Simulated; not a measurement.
# Mn2Sb2S4Br2, r2SCAN +U: a self-consistent calculation at fixed positions

Program: an electronic-structure code (development build), plane waves with its own PAW datasets. The cell is strained, with displaced atoms. It was generated, and needn't be a real material.

## Input

Lengths are in Å, energies in eV and positions fractional. Keys for the starting density, mixing and convergence are left out.

```yaml
crystal:
  lattice:
    - [-0.004279, 3.844853, -0.067223]
    - [6.36498, -1.929464, -0.063519]
    - [0.314978, 0.167108, -9.648341]
  atoms:
    - { symbol: Mn, position: [0.047777, 0.990372, 0.506997] }
    - { symbol: Sb, position: [0.14867, 0.555924, 0.789283] }
    - { symbol: Sb, position: [0.774989, 0.441014, 0.18166] }
    - { symbol: S, position: [0.899029, 0.837884, 0.73453] }
    - { symbol: S, position: [0.096834, 0.16231, 0.243695] }
    - { symbol: Br, position: [0.299749, 0.721953, 0.41325] }
    - { symbol: Br, position: [0.578614, 0.261889, 0.562618] }
    - { symbol: S, position: [0.381672, 0.719962, 0.041926] }
    - { symbol: S, position: [0.658841, 0.251389, 0.939085] }
    - { symbol: Mn, position: [0.979725, 0.974169, 0.002376] }
kpoints:
  mp_grid: { grid: [5, 3, 2], shift: [0.0, 0.5, 0.0] }
magnetization:
  spin_polarized: false
scf:
  occupations: { method: fermi_dirac }
  lower_state_search: "off"
hamiltonian:
  pseudopotentials: { kind: paw }
  xc: r2scan
  hubbard:
    projectors: all-electron-ortho-atomic
    sites: [{ species: Br, l: p, u_eff: 2.37 }]
basis:
  ecutwfc: 500
```

## Result

- Free energy: -30014.1171 eV per cell, -3001.4117 eV per atom (its zero depends on the PAW datasets)
- Energy extrapolated to zero smearing: -30013.9004 eV per cell
- Valence electrons: 98
- k-points at the start of the run: 16
- Spin: not polarised

Electrons near each atom are the smooth valence density's integral over a sphere (radii in Å: Mn 1.40, Sb 1.40, S 1.32, Br 1.40). The spheres may overlap, only waves up to 11 Å⁻¹ are summed, and the values aren't ionic charges.

| Atom | Electrons |
|---|---|
| Mn 1 | 14.16 |
| Sb 2 | 12.89 |
| Sb 3 | 12.82 |
| S 4 | 5.36 |
| S 5 | 5.24 |
| Br 6 | 6.14 |
| Br 7 | 6.16 |
| S 8 | 5.27 |
| S 9 | 5.24 |
| Mn 10 | 14.03 |

Eigenvalues of the Hubbard occupation matrices (for one spin):

- Br 6 4p: 0.87 0.93 0.97
- Br 7 4p: 0.86 0.93 0.96

Long-wave Fourier components of the smooth valence density, as its integral over the cell times exp(-iG·r), in electrons:

| h k l | d, Å | Re | Im |
|---|---|---|---|
| 0 0 1 | 9.638 | 7.91 | 0.98 |
| 0 1 0 | 6.356 | 5.69 | 2.63 |
| 0 1 1 | 5.427 | -15.7 | 0.63 |
| 0 1 -1 | 5.193 | 0.79 | 0.34 |
| 0 0 2 | 4.819 | 11.6 | -4.28 |
| 0 1 2 | 3.932 | 27.0 | 2.07 |
| 0 1 -2 | 3.754 | 39.0 | 0.71 |
| 1 -1 0 | 3.682 | 5.33 | -8.24 |
| 1 0 0 | 3.675 | 26.4 | -1.42 |
| 1 0 1 | 3.489 | 11.2 | 12.2 |
| 1 -1 1 | 3.462 | -10.1 | 1.72 |
| 1 -1 -1 | 3.418 | 3.28 | 6.71 |
| 1 0 -1 | 3.381 | -6.45 | 4.55 |
| 0 0 3 | 3.213 | -12.3 | -2.89 |

This state isn't known to be the ground state.
